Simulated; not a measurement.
# O6B2Ba6C2, r2SCAN: a self-consistent calculation at fixed positions

Program: an electronic-structure code (development build), plane waves with its own PAW datasets. The cell is a known structure type with other elements put in, then strained and with its atoms displaced. It was generated, and needn't be a real material.

## Input

Lengths are in Å, energies in eV and positions fractional. Keys for the starting density, mixing and convergence are left out.

```yaml
crystal:
  lattice:
    - [2.715277, 4.703256, -4.5e-05]
    - [-2.71476, 4.702957, 0.003092]
    - [-0.0077, 0.004318, 13.335803]
  atoms:
    - { symbol: O, position: [0.554376, 0.500296, 0.253912] }
    - { symbol: O, position: [0.451547, 0.047032, 0.7537] }
    - { symbol: O, position: [0.97684, 0.522819, 0.247568] }
    - { symbol: O, position: [0.461592, 0.482963, 0.754319] }
    - { symbol: O, position: [0.501588, 0.970089, 0.244061] }
    - { symbol: O, position: [0.026319, 0.48734, 0.753068] }
    - { symbol: B, position: [0.329593, 0.338477, 0.758052] }
    - { symbol: B, position: [0.667284, 0.670421, 0.242676] }
    - { symbol: Ba, position: [0.328502, 0.33045, 0.088365] }
    - { symbol: Ba, position: [0.696263, 0.63498, 0.600562] }
    - { symbol: Ba, position: [0.333471, 0.35349, 0.388938] }
    - { symbol: Ba, position: [0.655583, 0.652664, 0.904838] }
    - { symbol: Ba, position: [0.985185, 0.98549, 0.260375] }
    - { symbol: Ba, position: [0.002634, 0.006265, 0.74922] }
    - { symbol: C, position: [0.000364, 0.004098, 0.000764] }
    - { symbol: C, position: [0.977221, 0.011084, 0.502786] }
kpoints:
  mp_grid: { grid: [4, 4, 2], shift: [0.0, 0.0, 0.5] }
magnetization:
  spin_polarized: false
scf:
  occupations: { method: fermi_dirac }
  lower_state_search: "off"
hamiltonian:
  pseudopotentials: { kind: paw }
  xc: r2scan
basis:
  ecutwfc: 500
```

## Result

- Free energy: -40026.1449 eV per cell, -2501.6341 eV per atom (its zero depends on the PAW datasets)
- Energy extrapolated to zero smearing: -40025.9866 eV per cell
- Valence electrons: 110
- k-points at the start of the run: 16
- Spin: not polarised

Electrons near each atom are the smooth valence density's integral over a sphere (radii in Å: O 0.95, B 1.15, Ba 1.40, C 1.06). The spheres may overlap, only waves up to 11 Å⁻¹ are summed, and the values aren't ionic charges.

| Atom | Electrons |
|---|---|
| O 1 | 5.94 |
| O 2 | 5.90 |
| O 3 | 5.86 |
| O 4 | 5.98 |
| O 5 | 5.87 |
| O 6 | 5.88 |
| B 7 | 5.52 |
| B 8 | 5.03 |
| Ba 9 | 7.35 |
| Ba 10 | 7.36 |
| Ba 11 | 7.40 |
| Ba 12 | 7.36 |
| Ba 13 | 7.44 |
| Ba 14 | 7.43 |
| C 15 | 3.19 |
| C 16 | 3.19 |

Long-wave Fourier components of the smooth valence density, as its integral over the cell times exp(-iG·r), in electrons:

| h k l | d, Å | Re | Im |
|---|---|---|---|
| 0 0 1 | 13.336 | 1.16 | -0.06 |
| 0 0 2 | 6.668 | -37.2 | 1.77 |
| 1 1 0 | 4.703 | -5.10 | 0.20 |
| 1 0 0 | 4.703 | -4.29 | -0.07 |
| 0 1 0 | 4.702 | -7.97 | -1.40 |
| 0 0 3 | 4.445 | 2.02 | 0.29 |
| 0 1 1 | 4.437 | -2.30 | -0.78 |
| 1 1 1 | 4.436 | 3.88 | -0.38 |
| 1 0 -1 | 4.436 | -0.22 | -2.10 |
| 1 1 -1 | 4.434 | -6.58 | -1.04 |
| 1 0 1 | 4.434 | -3.43 | -1.06 |
| 0 1 -1 | 4.433 | 2.88 | 0.29 |
| 0 1 2 | 3.845 | 5.01 | -0.45 |
| 1 1 2 | 3.844 | 4.92 | 1.85 |

This state isn't known to be the ground state.
